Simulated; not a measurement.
# KScSe2, a composed functional: a self-consistent calculation at fixed positions

Program: an electronic-structure code (development build), plane waves with its own PAW datasets. The cell is a known structure type with other elements put in, then strained and with its atoms displaced. It was generated, and needn't be a real material.

## Input

Lengths are in Å, energies in eV and positions fractional. Keys for the starting density, mixing and convergence are left out.

```yaml
crystal:
  lattice:
    - [2.03699, 3.621854, -0.114538]
    - [-2.054104, 3.631735, -0.06271]
    - [-0.08558, -2.5981, 7.671968]
  atoms:
    - { symbol: K, position: [0.070735, 0.96673, 0.00581] }
    - { symbol: Sc, position: [0.37034, 0.616608, 0.488439] }
    - { symbol: Se, position: [0.180819, 0.310247, 0.69651] }
    - { symbol: Se, position: [0.729726, 0.811257, 0.280622] }
kpoints:
  mp_grid: { grid: [3, 3, 1], shift: [0, 0, 0] }
magnetization:
  spin_polarized: false
scf:
  occupations: { method: fermi_dirac }
hamiltonian:
  pseudopotentials: { kind: paw }
  xc: { preset: r2scan0, exx: 0.197 }
basis:
  ecutwfc: 500
```

## Result

The hybrid ran on the mesh above. Its free energy and density were then corrected to a 5×5×3 mesh, by adding the change that an r2SCAN run showed between the two meshes.

- Free energy: -14644.6885 eV per cell, -3661.1721 eV per atom (its zero depends on the PAW datasets)
- Valence electrons: 52
- k-points at the start of the run: 5
- Spin: not polarised

Electrons near each atom are the smooth valence density's integral over a sphere (radii in Å: K 1.40, Sc 1.40, Se 1.40). The spheres may overlap, only waves up to 11 Å⁻¹ are summed, and the values aren't ionic charges.

| Atom | Electrons |
|---|---|
| K 1 | 7.86 |
| Sc 2 | 9.24 |
| Se 3 | 15.07 |
| Se 4 | 15.15 |

Long-wave Fourier components of the smooth valence density, as its integral over the cell times exp(-iG·r), in electrons:

| h k l | d, Å | Re | Im |
|---|---|---|---|
| 0 0 1 | 7.604 | -9.60 | -1.54 |
| 0 0 2 | 3.802 | -8.22 | -2.49 |
| 1 1 -1 | 3.606 | 1.25 | -1.69 |
| 0 1 0 | 3.527 | 0.56 | 5.84 |
| 1 0 0 | 3.487 | 4.01 | -6.44 |
| 1 0 -1 | 3.437 | -13.0 | -2.47 |
| 0 1 -1 | 3.410 | -10.4 | 6.47 |
| 1 1 0 | 3.406 | -11.1 | 1.62 |
| 1 1 -2 | 3.127 | 31.9 | -6.33 |
| 0 1 1 | 3.024 | 30.1 | -9.41 |
| 1 0 1 | 2.957 | 26.8 | 9.22 |
| 1 0 -2 | 2.867 | 7.57 | -4.49 |
| 0 1 -2 | 2.815 | 9.95 | 0.58 |
| 1 1 1 | 2.773 | 7.30 | -2.39 |

This state isn't known to be the ground state.
